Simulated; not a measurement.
# I4H4O2, a composed functional: a self-consistent calculation at fixed positions

Program: an electronic-structure code (development build), plane waves with its own PAW datasets. The cell is a known structure type with other elements put in, then strained and with its atoms displaced. It was generated, and needn't be a real material.

## Input

Lengths are in Å, energies in eV and positions fractional. Keys for the starting density, mixing and convergence are left out.

```yaml
crystal:
  lattice:
    - [-0.046073, 0.012069, 5.779341]
    - [6.630285, -0.035169, -0.052744]
    - [3.307446, 5.861153, -2.903968]
  atoms:
    - { symbol: I, position: [0.856241, 0.309843, 0.705705] }
    - { symbol: I, position: [0.15388, 0.712546, 0.297373] }
    - { symbol: I, position: [0.655854, 0.996297, 0.30282] }
    - { symbol: I, position: [0.356082, 0.991205, 0.690086] }
    - { symbol: H, position: [0.575753, 0.576525, 0.173836] }
    - { symbol: H, position: [0.427013, 0.412972, 0.828139] }
    - { symbol: H, position: [0.899017, 0.766037, 0.820239] }
    - { symbol: H, position: [0.070797, 0.254449, 0.178216] }
    - { symbol: O, position: [0.2487, 0.487967, 0.996707] }
    - { symbol: O, position: [0.763227, 0.496324, 0.018943] }
kpoints:
  mp_grid: { grid: [2, 2, 2], shift: [0, 0, 0] }
magnetization:
  spin_polarized: false
scf:
  occupations: { method: gaussian, width: 0.0131 }
hamiltonian:
  pseudopotentials: { kind: paw }
  xc:
    exchange: pbe
    correlation: pbe
    exx: { coeff: 0.293, omega: 0.33 }
basis:
  ecutwfc: 420
```

## Result

The hybrid ran on the mesh above. Its free energy and density were then corrected to a 4×3×3 mesh, by adding the change that a PBE run showed between the two meshes.

- Free energy: -31249.4931 eV per cell, -3124.9493 eV per atom (its zero depends on the PAW datasets)
- Valence electrons: 84
- k-points at the start of the run: 8
- Spin: not polarised

Electrons near each atom are the smooth valence density's integral over a sphere (radii in Å: I 1.40, H 0.66, O 0.95). The spheres may overlap, only waves up to 11 Å⁻¹ are summed, and the values aren't ionic charges.

| Atom | Electrons |
|---|---|
| I 1 | 14.85 |
| I 2 | 14.84 |
| I 3 | 14.85 |
| I 4 | 14.87 |
| H 5 | 0.31 |
| H 6 | 0.30 |
| H 7 | 0.30 |
| H 8 | 0.31 |
| O 9 | 5.22 |
| O 10 | 5.22 |

Long-wave Fourier components of the smooth valence density, as its integral over the cell times exp(-iG·r), in electrons:

| h k l | d, Å | Re | Im |
|---|---|---|---|
| 0 0 1 | 5.885 | -5.65 | -0.66 |
| 0 1 0 | 5.802 | 7.65 | 1.12 |
| 0 1 1 | 5.750 | 5.77 | -2.83 |
| 1 0 0 | 5.195 | 0.57 | 0.18 |
| 1 0 -1 | 5.179 | 1.14 | 0.67 |
| 1 -1 -1 | 4.391 | 1.44 | 1.99 |
| 1 1 0 | 4.322 | -0.39 | -1.63 |
| 1 -1 0 | 3.536 | -33.7 | 0.27 |
| 1 -1 -2 | 3.502 | 35.4 | -1.99 |
| 1 1 -1 | 3.490 | -32.4 | 2.29 |
| 1 1 1 | 3.477 | 32.6 | -0.97 |
| 0 1 -1 | 3.392 | -34.8 | -0.07 |
| 0 1 2 | 3.361 | -31.3 | -0.30 |
| 0 2 1 | 3.315 | -6.50 | 0.66 |

This state isn't known to be the ground state.
